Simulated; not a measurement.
# PdRb2Br6, a composed functional: a self-consistent calculation at fixed positions

Program: an electronic-structure code (development build), plane waves with its own PAW datasets. The cell is a known structure type with other elements put in, at an estimated volume. It was generated, and needn't be a real material.

## Input

Lengths are in Å, energies in eV and positions fractional. Keys for the starting density, mixing and convergence are left out.

```yaml
crystal:
  lattice:
    - [0.0, 5.218377, 5.218377]
    - [5.218377, 0.0, 5.218377]
    - [5.218377, 5.218377, 0.0]
  atoms:
    - { symbol: Pd, position: [0.0, 0.0, 0.0] }
    - { symbol: Rb, position: [0.25, 0.25, 0.25] }
    - { symbol: Rb, position: [0.75, 0.75, 0.75] }
    - { symbol: Br, position: [0.76, 0.24, 0.24] }
    - { symbol: Br, position: [0.24, 0.76, 0.24] }
    - { symbol: Br, position: [0.24, 0.76, 0.76] }
    - { symbol: Br, position: [0.76, 0.24, 0.76] }
    - { symbol: Br, position: [0.24, 0.24, 0.76] }
    - { symbol: Br, position: [0.76, 0.76, 0.24] }
kpoints:
  mp_grid: { grid: [2, 2, 2], shift: [0, 0, 0] }
magnetization:
  spin_polarized: false
scf:
  occupations: { method: fermi_dirac }
hamiltonian:
  pseudopotentials: { kind: paw }
  xc:
    exchange: pbe
    correlation: pbe
    exx: [{ coeff: 0.174, omega: 1.149 }, { coeff: 0.103 }]
basis:
  ecutwfc: 420
```

## Result

The hybrid ran on the mesh above. Its free energy and density were then corrected to a 3×3×3 mesh, by adding the change that a PBE run showed between the two meshes.

- Free energy: -30226.3969 eV per cell, -3358.4885 eV per atom (its zero depends on the PAW datasets)
- Valence electrons: 78
- k-points at the start of the run: 3
- Spin: not polarised

Electrons near each atom are the smooth valence density's integral over a sphere (radii in Å: Pd 1.40, Rb 1.40, Br 1.40). The spheres may overlap, only waves up to 11 Å⁻¹ are summed, and the values aren't ionic charges.

| Atom | Electrons |
|---|---|
| Pd 1 | 17.28 |
| Rb 2 | 7.44 |
| Rb 3 | 7.44 |
| Br 4 | 6.05 |
| Br 5 | 6.05 |
| Br 6 | 6.05 |
| Br 7 | 6.05 |
| Br 8 | 6.05 |
| Br 9 | 6.05 |

Long-wave Fourier components of the smooth valence density, as its integral over the cell times exp(-iG·r), in electrons:

| h k l | d, Å | Re | Im |
|---|---|---|---|
| 0 1 0 | 6.026 | 18.0 | 0.00 |
| 1 0 0 | 6.026 | 18.0 | 0.00 |
| 1 1 1 | 6.026 | 18.0 | 0.00 |
| 0 0 1 | 6.026 | 18.0 | 0.00 |
| 0 1 1 | 5.218 | 12.4 | 0.00 |
| 1 0 1 | 5.218 | 12.4 | 0.00 |
| 1 1 0 | 5.218 | 12.4 | 0.00 |
| 1 -1 0 | 3.690 | 15.7 | 0.00 |
| 0 1 -1 | 3.690 | 15.7 | 0.00 |
| 1 0 -1 | 3.690 | 15.7 | 0.00 |
| 1 2 1 | 3.690 | 15.7 | 0.00 |
| 2 1 1 | 3.690 | 15.7 | 0.00 |
| 1 1 2 | 3.690 | 15.7 | 0.00 |
| 0 2 1 | 3.147 | 11.5 | 0.00 |

This state isn't known to be the ground state.
